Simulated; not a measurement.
# Tl2F6Co, PBE with spin-orbit coupling: a self-consistent calculation at fixed positions

Program: an electronic-structure code (development build), plane waves with its own PAW datasets. The cell is a known structure type with other elements put in, at an estimated volume. It was generated, and needn't be a real material.

## Input

Lengths are in Å, energies in eV and positions fractional. Keys for the starting density, mixing and convergence are left out.

```yaml
crystal:
  lattice:
    - [0.0, 4.121055, 4.121055]
    - [4.121055, 0.0, 4.121055]
    - [4.121055, 4.121055, 0.0]
  atoms:
    - { symbol: Tl, position: [0.25, 0.25, 0.25] }
    - { symbol: Tl, position: [0.75, 0.75, 0.75] }
    - { symbol: F, position: [0.805, 0.195, 0.195] }
    - { symbol: F, position: [0.195, 0.805, 0.195] }
    - { symbol: F, position: [0.195, 0.805, 0.805] }
    - { symbol: F, position: [0.805, 0.195, 0.805] }
    - { symbol: F, position: [0.195, 0.195, 0.805] }
    - { symbol: F, position: [0.805, 0.805, 0.195] }
    - { symbol: Co, position: [0.0, 0.0, 0.0] }
kpoints:
  mp_grid: { grid: [4, 4, 4], shift: [0.0, 0.0, 0.0] }
magnetization:
  noncollinear: true
  spin_orbit: true
scf:
  occupations: { method: fermi_dirac, width: 0.0459 }
hamiltonian:
  pseudopotentials: { kind: paw_fr }
  xc: pbe
basis:
  ecutwfc: 420
```

## Result

- Free energy: -32931.9619 eV per cell, -3659.1069 eV per atom (its zero depends on the PAW datasets)
- Energy extrapolated to zero smearing: -32931.9371 eV per cell
- Valence electrons: 85
- k-points at the start of the run: 8
- Spin: spinor wavefunctions, with every site's spin moment under 0.01 μB

Electrons near each atom are the smooth valence density's integral over a sphere (radii in Å: Tl 1.40, F 0.96, Co 1.39). The spheres may overlap, only waves up to 11 Å⁻¹ are summed, and the values aren't ionic charges.

| Atom | Electrons |
|---|---|
| Tl 1 | 11.09 |
| Tl 2 | 11.09 |
| F 3 | 6.86 |
| F 4 | 6.86 |
| F 5 | 6.86 |
| F 6 | 6.86 |
| F 7 | 6.86 |
| F 8 | 6.86 |
| Co 9 | 23.43 |

Long-wave Fourier components of the smooth valence density, as its integral over the cell times exp(-iG·r), in electrons:

| h k l | d, Å | Re | Im |
|---|---|---|---|
| 0 0 1 | 4.759 | 27.5 | 0.00 |
| 0 1 0 | 4.759 | 27.5 | 0.00 |
| 1 0 0 | 4.759 | 27.5 | 0.00 |
| 1 1 1 | 4.759 | 27.5 | 0.00 |
| 0 1 1 | 4.121 | 11.2 | 0.00 |
| 1 0 1 | 4.121 | 11.2 | 0.00 |
| 1 1 0 | 4.121 | 11.2 | 0.00 |
| 0 1 -1 | 2.914 | 19.7 | 0.00 |
| 1 0 -1 | 2.914 | 19.7 | 0.00 |
| 1 1 2 | 2.914 | 19.7 | 0.00 |
| 1 2 1 | 2.914 | 19.7 | 0.00 |
| 1 -1 0 | 2.914 | 19.7 | 0.00 |
| 2 1 1 | 2.914 | 19.7 | 0.00 |
| 0 1 2 | 2.485 | 9.31 | 0.00 |

A later search on this cell and these settings reached a state 8.2 meV per atom lower, so the state above isn't the ground state.
